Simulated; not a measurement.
# Cu4Ag4Hg4, PBE: a self-consistent calculation at fixed positions

Program: an electronic-structure code (development build), plane waves with its own PAW datasets. The cell is a known structure type with other elements put in, then strained and with its atoms displaced. It was generated, and needn't be a real material.

## Input

Lengths are in Å, energies in eV and positions fractional. Keys for the starting density, mixing and convergence are left out.

```yaml
crystal:
  lattice:
    - [4.132123, 0.088658, -0.052058]
    - [0.144412, 6.533808, -0.042239]
    - [-0.102007, -0.050813, 8.052577]
  atoms:
    - { symbol: Cu, position: [0.005229, 0.56858, 0.736103] }
    - { symbol: Cu, position: [0.002597, 0.430924, 0.234239] }
    - { symbol: Cu, position: [0.49377, 0.066736, 0.749914] }
    - { symbol: Cu, position: [0.490918, 0.929388, 0.241136] }
    - { symbol: Ag, position: [0.992288, 0.937892, 0.503427] }
    - { symbol: Ag, position: [0.003638, 0.062284, 0.00427] }
    - { symbol: Ag, position: [0.510777, 0.433947, 0.969536] }
    - { symbol: Ag, position: [0.494414, 0.562582, 0.463005] }
    - { symbol: Hg, position: [0.00257, 0.210948, 0.719735] }
    - { symbol: Hg, position: [0.998044, 0.777006, 0.223334] }
    - { symbol: Hg, position: [0.501741, 0.711747, 0.752567] }
    - { symbol: Hg, position: [0.504077, 0.286548, 0.26489] }
kpoints:
  mp_grid: { grid: [4, 3, 3], shift: [0.5, 0.5, 0.5] }
magnetization:
  spin_polarized: false
scf:
  occupations: { method: fermi_dirac }
  lower_state_search: "off"
hamiltonian:
  pseudopotentials: { kind: paw }
  xc: pbe
basis:
  ecutwfc: 420
```

## Result

- Free energy: -112105.7366 eV per cell, -9342.1447 eV per atom (its zero depends on the PAW datasets)
- Energy extrapolated to zero smearing: -112105.6772 eV per cell
- Valence electrons: 232
- k-points at the start of the run: 18
- Spin: not polarised

Electrons near each atom are the smooth valence density's integral over a sphere (radii in Å: Cu 1.40, Ag 1.40, Hg 1.40). The spheres may overlap, only waves up to 11 Å⁻¹ are summed, and the values aren't ionic charges.

| Atom | Electrons |
|---|---|
| Cu 1 | 19.04 |
| Cu 2 | 19.12 |
| Cu 3 | 19.07 |
| Cu 4 | 18.99 |
| Ag 5 | 18.18 |
| Ag 6 | 18.11 |
| Ag 7 | 18.09 |
| Ag 8 | 18.24 |
| Hg 9 | 19.10 |
| Hg 10 | 19.07 |
| Hg 11 | 19.08 |
| Hg 12 | 19.09 |

Long-wave Fourier components of the smooth valence density, as its integral over the cell times exp(-iG·r), in electrons:

| h k l | d, Å | Re | Im |
|---|---|---|---|
| 0 0 1 | 8.050 | -0.48 | -0.76 |
| 0 1 0 | 6.529 | -0.77 | 0.21 |
| 0 1 -1 | 5.101 | -1.46 | -19.9 |
| 0 1 1 | 5.041 | 2.79 | -16.4 |
| 1 0 0 | 4.128 | 0.06 | -1.00 |
| 0 0 2 | 4.025 | -65.4 | -4.27 |
| 1 0 -1 | 3.711 | -0.25 | 0.09 |
| 1 0 1 | 3.637 | 0.29 | 0.79 |
| 1 1 0 | 3.559 | 7.79 | -0.77 |
| 0 1 -2 | 3.445 | 1.24 | 9.43 |
| 1 -1 0 | 3.423 | 6.69 | -1.00 |
| 0 1 2 | 3.408 | 4.80 | -12.0 |
| 1 1 -1 | 3.290 | -24.9 | 0.08 |
| 0 2 0 | 3.264 | 28.7 | -1.18 |

This state isn't known to be the ground state.
